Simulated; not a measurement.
# Cr, PBE: a self-consistent calculation at fixed positions

Program: an electronic-structure code (development build), plane waves with its own PAW datasets. The system is an isolated atom, molecule or cluster in a periodic box.

## Input

Lengths are in Å, energies in eV and positions fractional. Keys for the starting density, mixing and convergence are left out.

```yaml
crystal:
  lattice:
    - [8.434584, 0.0, 0.0]
    - [0.0, 8.735942, 0.0]
    - [0.0, 0.0, 8.835521]
  atoms:
    - { symbol: Cr, position: [0.096571, 0.539225, 0.811393] }
kpoints:
  mp_grid: { grid: [1, 1, 1], shift: [0.0, 0.0, 0.0] }
magnetization:
  spin_polarized: false
scf:
  occupations: { method: fermi_dirac }
  lower_state_search: "off"
hamiltonian:
  pseudopotentials: { kind: paw }
  xc: pbe
basis:
  ecutwfc: 420
```

## Result

- Free energy: -3369.3520 eV per cell, -3369.3520 eV per atom (its zero depends on the PAW datasets)
- Energy extrapolated to zero smearing: -3368.9520 eV per cell
- Valence electrons: 14
- k-points at the start of the run: 1
- Spin: not polarised

Electrons near each atom are the smooth valence density's integral over a sphere (radii in Å: Cr 1.40). The spheres may overlap, only waves up to 11 Å⁻¹ are summed, and the values aren't ionic charges.

| Atom | Electrons |
|---|---|
| Cr 1 | 12.56 |

Long-wave Fourier components of the smooth valence density, as its integral over the cell times exp(-iG·r), in electrons:

| h k l | d, Å | Re | Im |
|---|---|---|---|
| 0 0 1 | 8.835 | 4.94 | 12.2 |
| 0 1 0 | 8.736 | -12.7 | 3.20 |
| 1 0 0 | 8.435 | 10.7 | -7.44 |
| 0 1 1 | 6.212 | -7.32 | -9.99 |
| 0 1 -1 | 6.212 | -1.72 | 12.3 |
| 1 0 1 | 6.101 | 10.3 | 6.74 |
| 1 0 -1 | 6.101 | -2.70 | -12.0 |
| 1 1 0 | 6.068 | -8.10 | 9.28 |
| 1 -1 0 | 6.068 | -11.5 | 4.34 |
| 1 1 1 | 5.002 | -11.1 | -3.81 |
| 1 1 -1 | 5.002 | 5.27 | 10.5 |
| 1 -1 1 | 5.002 | -7.95 | -8.60 |
| 1 -1 -1 | 5.002 | -0.30 | 11.7 |
| 0 0 2 | 4.418 | -8.06 | 7.84 |

This state isn't known to be the ground state.
